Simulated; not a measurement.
# Pd4Lu4Pb2, a composed functional: a self-consistent calculation at fixed positions

Program: an electronic-structure code (development build), plane waves with its own PAW datasets. The cell matches entry 1532880 of the Crystallography Open Database, at 1.036 times its volume per atom.

## Input

Lengths are in Å, energies in eV and positions fractional. Keys for the starting density, mixing and convergence are left out.

```yaml
crystal:
  lattice:
    - [7.78534982, 0.0, 0.0]
    - [0.0, 7.78534982, 0.0]
    - [0.0, 0.0, 3.60263445]
  atoms:
    - { symbol: Pd, position: [0.3717, 0.8717, 0.0] }
    - { symbol: Pd, position: [0.1283, 0.3717, 0.0] }
    - { symbol: Pd, position: [0.6283, 0.1283, 0.0] }
    - { symbol: Pd, position: [0.8717, 0.6283, 0.0] }
    - { symbol: Lu, position: [0.1684, 0.6684, 0.5] }
    - { symbol: Lu, position: [0.3316, 0.1684, 0.5] }
    - { symbol: Lu, position: [0.8316, 0.3316, 0.5] }
    - { symbol: Lu, position: [0.6684, 0.8316, 0.5] }
    - { symbol: Pb, position: [0.0, 0.0, 0.0] }
    - { symbol: Pb, position: [0.5, 0.5, 0.0] }
kpoints:
  mp_grid: { grid: [3, 3, 5], shift: [0.5, 0.5, 0.5] }
magnetization:
  spin_polarized: false
scf:
  occupations: { method: fermi_dirac, width: 0.0711 }
  lower_state_search: "off"
hamiltonian:
  pseudopotentials: { kind: paw }
  xc: { exchange: slater, correlation: pbe }
basis:
  ecutwfc: 420
```

## Result

- Free energy: -107831.2413 eV per cell, -10783.1241 eV per atom (its zero depends on the PAW datasets)
- Energy extrapolated to zero smearing: -107831.1968 eV per cell
- Valence electrons: 200
- k-points at the start of the run: 9
- Spin: not polarised

Electrons near each atom are the smooth valence density's integral over a sphere (radii in Å: Pd 1.40, Lu 1.40, Pb 1.40). The spheres may overlap, only waves up to 11 Å⁻¹ are summed, and the values aren't ionic charges.

| Atom | Electrons |
|---|---|
| Pd 1 | 17.31 |
| Pd 2 | 17.31 |
| Pd 3 | 17.31 |
| Pd 4 | 17.31 |
| Lu 5 | 22.86 |
| Lu 6 | 22.86 |
| Lu 7 | 22.86 |
| Lu 8 | 22.86 |
| Pb 9 | 12.05 |
| Pb 10 | 12.05 |

Long-wave Fourier components of the smooth valence density, as its integral over the cell times exp(-iG·r), in electrons:

| h k l | d, Å | Re | Im |
|---|---|---|---|
| 1 1 0 | 5.505 | -28.5 | 0.00 |
| 1 -1 0 | 5.505 | -28.5 | 0.00 |
| 0 2 0 | 3.893 | -23.9 | 0.00 |
| 2 0 0 | 3.893 | -23.9 | 0.00 |
| 0 0 1 | 3.603 | -4.86 | 0.00 |
| 1 2 0 | 3.482 | -18.0 | 0.00 |
| 1 -2 0 | 3.482 | 18.0 | 0.00 |
| 2 1 0 | 3.482 | 18.0 | 0.00 |
| 2 -1 0 | 3.482 | -18.0 | 0.00 |
| 1 1 1 | 3.014 | 9.20 | 0.00 |
| 1 1 -1 | 3.014 | 9.20 | 0.00 |
| 1 -1 1 | 3.014 | 9.20 | 0.00 |
| 1 -1 -1 | 3.014 | 9.20 | 0.00 |
| 2 2 0 | 2.752 | 31.2 | 0.00 |

This state isn't known to be the ground state.
